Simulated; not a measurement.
# Ag4S4C4N4, PBE: a self-consistent calculation at fixed positions

Program: an electronic-structure code (development build), plane waves with its own PAW datasets. The cell is strained, with displaced atoms. It was generated, and needn't be a real material.

## Input

Lengths are in Å, energies in eV and positions fractional. Keys for the starting density, mixing and convergence are left out.

```yaml
crystal:
  lattice:
    - [4.476345, 3.9092, -0.116057]
    - [4.579557, -4.022659, 0.114168]
    - [0.55463, 0.228808, -8.098698]
  atoms:
    - { symbol: Ag, position: [0.472829, 0.757323, 0.903031] }
    - { symbol: Ag, position: [0.244561, 0.536953, 0.582822] }
    - { symbol: Ag, position: [0.551567, 0.244528, 0.106573] }
    - { symbol: Ag, position: [0.749469, 0.461674, 0.391241] }
    - { symbol: S, position: [0.719189, 0.773584, 0.197574] }
    - { symbol: S, position: [0.226792, 0.305225, 0.303671] }
    - { symbol: S, position: [0.285651, 0.228106, 0.804203] }
    - { symbol: S, position: [0.751841, 0.708253, 0.687631] }
    - { symbol: C, position: [0.952636, 0.7525, 0.109148] }
    - { symbol: C, position: [0.247622, 0.054683, 0.3891] }
    - { symbol: C, position: [0.053111, 0.250923, 0.890236] }
    - { symbol: C, position: [0.744986, 0.965497, 0.593665] }
    - { symbol: "N", position: [0.150143, 0.726043, 0.035259] }
    - { symbol: "N", position: [0.2538, 0.859314, 0.456132] }
    - { symbol: "N", position: [0.870831, 0.259631, 0.942523] }
    - { symbol: "N", position: [0.727234, 0.143621, 0.548698] }
kpoints:
  mp_grid: { grid: [3, 3, 3], shift: [0.5, 0.5, 0.5] }
magnetization:
  spin_polarized: false
scf:
  occupations: { method: fermi_dirac }
  lower_state_search: "off"
hamiltonian:
  pseudopotentials: { kind: paw }
  xc: pbe
basis:
  ecutwfc: 420
```

## Result

- Free energy: -36503.3548 eV per cell, -2281.4597 eV per atom (its zero depends on the PAW datasets)
- Energy extrapolated to zero smearing: -36503.3548 eV per cell
- Valence electrons: 136
- k-points at the start of the run: 14
- Spin: not polarised

Electrons near each atom are the smooth valence density's integral over a sphere (radii in Å: Ag 1.40, S 1.32, C 1.06, N 1.02). The spheres may overlap, only waves up to 11 Å⁻¹ are summed, and the values aren't ionic charges.

| Atom | Electrons |
|---|---|
| Ag 1 | 18.08 |
| Ag 2 | 17.93 |
| Ag 3 | 17.98 |
| Ag 4 | 17.94 |
| S 5 | 6.00 |
| S 6 | 5.67 |
| S 7 | 6.01 |
| S 8 | 5.60 |
| C 9 | 4.80 |
| C 10 | 4.36 |
| C 11 | 5.35 |
| C 12 | 4.86 |
| N 13 | 5.12 |
| N 14 | 4.99 |
| N 15 | 5.44 |
| N 16 | 5.37 |

Long-wave Fourier components of the smooth valence density, as its integral over the cell times exp(-iG·r), in electrons:

| h k l | d, Å | Re | Im |
|---|---|---|---|
| 0 0 1 | 8.088 | -1.14 | -2.83 |
| 0 1 0 | 6.044 | -21.8 | -0.54 |
| 1 0 0 | 5.870 | -21.8 | 2.01 |
| 1 0 1 | 4.964 | 0.60 | 2.55 |
| 0 1 1 | 4.847 | 1.47 | 2.74 |
| 0 1 -1 | 4.836 | 32.5 | -1.92 |
| 1 0 -1 | 4.563 | -30.7 | 1.93 |
| 1 1 0 | 4.516 | 5.44 | -0.10 |
| 1 1 1 | 4.065 | 1.71 | -4.57 |
| 0 0 2 | 4.044 | 23.8 | 1.92 |
| 1 -1 0 | 3.960 | -11.9 | 1.55 |
| 1 1 -1 | 3.831 | -2.84 | -0.79 |
| 1 -1 1 | 3.641 | -36.5 | 1.33 |
| 1 -1 -1 | 3.478 | 34.6 | -0.69 |

This state isn't known to be the ground state.
